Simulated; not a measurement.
# GaNa, r2SCAN with spin-orbit coupling: a self-consistent calculation at fixed positions

Program: an electronic-structure code (development build), plane waves with its own PAW datasets. The cell is a known structure type with other elements put in, at an estimated volume. It was generated, and needn't be a real material.

## Input

Lengths are in Å, energies in eV and positions fractional. Keys for the starting density, mixing and convergence are left out.

```yaml
crystal:
  lattice:
    - [0.0, 2.908287, 2.908287]
    - [2.908287, 0.0, 2.908287]
    - [2.908287, 2.908287, 0.0]
  atoms:
    - { symbol: Ga, position: [0.0, 0.0, 0.0] }
    - { symbol: Na, position: [0.25, 0.25, 0.25] }
kpoints:
  mp_grid: { grid: [5, 5, 5], shift: [0.0, 0.0, 0.0] }
magnetization:
  noncollinear: true
  spin_orbit: true
scf:
  occupations: { method: gaussian, width: 0.0264 }
hamiltonian:
  pseudopotentials: { kind: paw_fr }
  xc: r2scan
basis:
  ecutwfc: 500
```

## Result

- Free energy: -5274.3243 eV per cell, -2637.1621 eV per atom (its zero depends on the PAW datasets)
- Energy extrapolated to zero smearing: -5274.3237 eV per cell
- Valence electrons: 22
- k-points at the start of the run: 10
- Spin: spinor wavefunctions, with every site's spin moment under 0.01 μB

Electrons near each atom are the smooth valence density's integral over a sphere (radii in Å: Ga 1.40, Na 1.40). The spheres may overlap, only waves up to 11 Å⁻¹ are summed, and the values aren't ionic charges.

| Atom | Electrons |
|---|---|
| Ga 1 | 11.74 |
| Na 2 | 8.56 |

Long-wave Fourier components of the smooth valence density, as its integral over the cell times exp(-iG·r), in electrons:

| h k l | d, Å | Re | Im |
|---|---|---|---|
| 0 0 1 | 3.358 | 9.56 | -6.87 |
| 0 1 0 | 3.358 | 9.56 | -6.87 |
| 1 0 0 | 3.358 | 9.56 | -6.87 |
| 1 1 1 | 3.358 | 9.56 | 6.87 |
| 0 1 1 | 2.908 | 2.35 | 0.00 |
| 1 0 1 | 2.908 | 2.35 | 0.00 |
| 1 1 0 | 2.908 | 2.35 | 0.00 |
| 0 1 -1 | 2.057 | 12.5 | 0.00 |
| 1 0 -1 | 2.057 | 12.5 | 0.00 |
| 1 1 2 | 2.057 | 12.5 | 0.00 |
| 1 2 1 | 2.057 | 12.5 | 0.00 |
| 1 -1 0 | 2.057 | 12.5 | 0.00 |
| 2 1 1 | 2.057 | 12.5 | 0.00 |
| 0 1 2 | 1.754 | 6.23 | 4.77 |

This state isn't known to be the ground state.
